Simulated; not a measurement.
# EuReO6Ba2, a composed functional: a self-consistent calculation at fixed positions

Program: an electronic-structure code (development build), plane waves with its own PAW datasets. The cell is strained, with displaced atoms. It was generated, and needn't be a real material.

## Input

Lengths are in Å, energies in eV and positions fractional. Keys for the starting density, mixing and convergence are left out.

```yaml
crystal:
  lattice:
    - [0.039129, 4.158006, 4.195867]
    - [4.24883, -0.034234, 4.26923]
    - [4.240079, 4.222619, -0.025484]
  atoms:
    - { symbol: Eu, position: [0.50245, 0.49794, 0.494505] }
    - { symbol: Re, position: [0.007642, 0.001823, 0.997334] }
    - { symbol: O, position: [0.751351, 0.245632, 0.257601] }
    - { symbol: O, position: [0.254255, 0.74295, 0.254451] }
    - { symbol: O, position: [0.244781, 0.758669, 0.752586] }
    - { symbol: O, position: [0.7512, 0.25415, 0.748933] }
    - { symbol: O, position: [0.249569, 0.255163, 0.748232] }
    - { symbol: O, position: [0.749086, 0.746461, 0.250235] }
    - { symbol: Ba, position: [0.247451, 0.248906, 0.250285] }
    - { symbol: Ba, position: [0.751097, 0.749508, 0.755867] }
kpoints:
  mp_grid: { grid: [4, 4, 4], shift: [0.0, 0.0, 0.0] }
magnetization:
  spin_polarized: false
scf:
  occupations: { method: gaussian, width: 0.047 }
  lower_state_search: "off"
hamiltonian:
  pseudopotentials: { kind: paw }
  xc:
    exchange: { pbe: { weight: 1.0, kappa: 1.085, mu: 0.2319 } }
    correlation: lda
basis:
  ecutwfc: 420
```

## Result

- Free energy: -35368.3995 eV per cell, -3536.8399 eV per atom (its zero depends on the PAW datasets)
- Energy extrapolated to zero smearing: -35368.3942 eV per cell
- Valence electrons: 88
- k-points at the start of the run: 36
- Spin: not polarised

Electrons near each atom are the smooth valence density's integral over a sphere (radii in Å: Eu 1.40, Re 1.40, O 0.95, Ba 1.40). The spheres may overlap, only waves up to 11 Å⁻¹ are summed, and the values aren't ionic charges.

| Atom | Electrons |
|---|---|
| Eu 1 | 15.50 |
| Re 2 | 13.53 |
| O 3 | 5.73 |
| O 4 | 5.73 |
| O 5 | 5.71 |
| O 6 | 5.71 |
| O 7 | 5.72 |
| O 8 | 5.70 |
| Ba 9 | 7.38 |
| Ba 10 | 7.38 |

Long-wave Fourier components of the smooth valence density, as the integral over the cell of the density times exp(-iG·r), in electrons:

| h k l | d, Å | Re | Im |
|---|---|---|---|
| 0 1 0 | 4.924 | -1.96 | -0.30 |
| 0 0 1 | 4.911 | -1.96 | -0.27 |
| 1 1 1 | 4.871 | -2.25 | -0.89 |
| 1 0 0 | 4.811 | -1.51 | -0.31 |
| 1 1 0 | 4.244 | 22.5 | -0.86 |
| 0 1 1 | 4.225 | 22.5 | 1.26 |
| 1 0 1 | 4.207 | 22.4 | 0.25 |
| 0 1 -1 | 3.023 | 15.7 | -0.19 |
| 1 2 1 | 3.011 | 15.6 | 0.31 |
| 1 1 2 | 2.992 | 15.4 | 1.18 |
| 1 0 -1 | 2.977 | 15.3 | -1.29 |
| 1 -1 0 | 2.970 | 15.3 | -0.48 |
| 2 1 1 | 2.953 | 15.1 | -0.54 |
| 1 2 0 | 2.579 | -1.08 | -0.60 |

A later search on this cell and these settings reached a state 31 meV per atom lower, so the state above isn't the ground state. Spin polarisation was switched off, and a magnetic state may lie much lower.
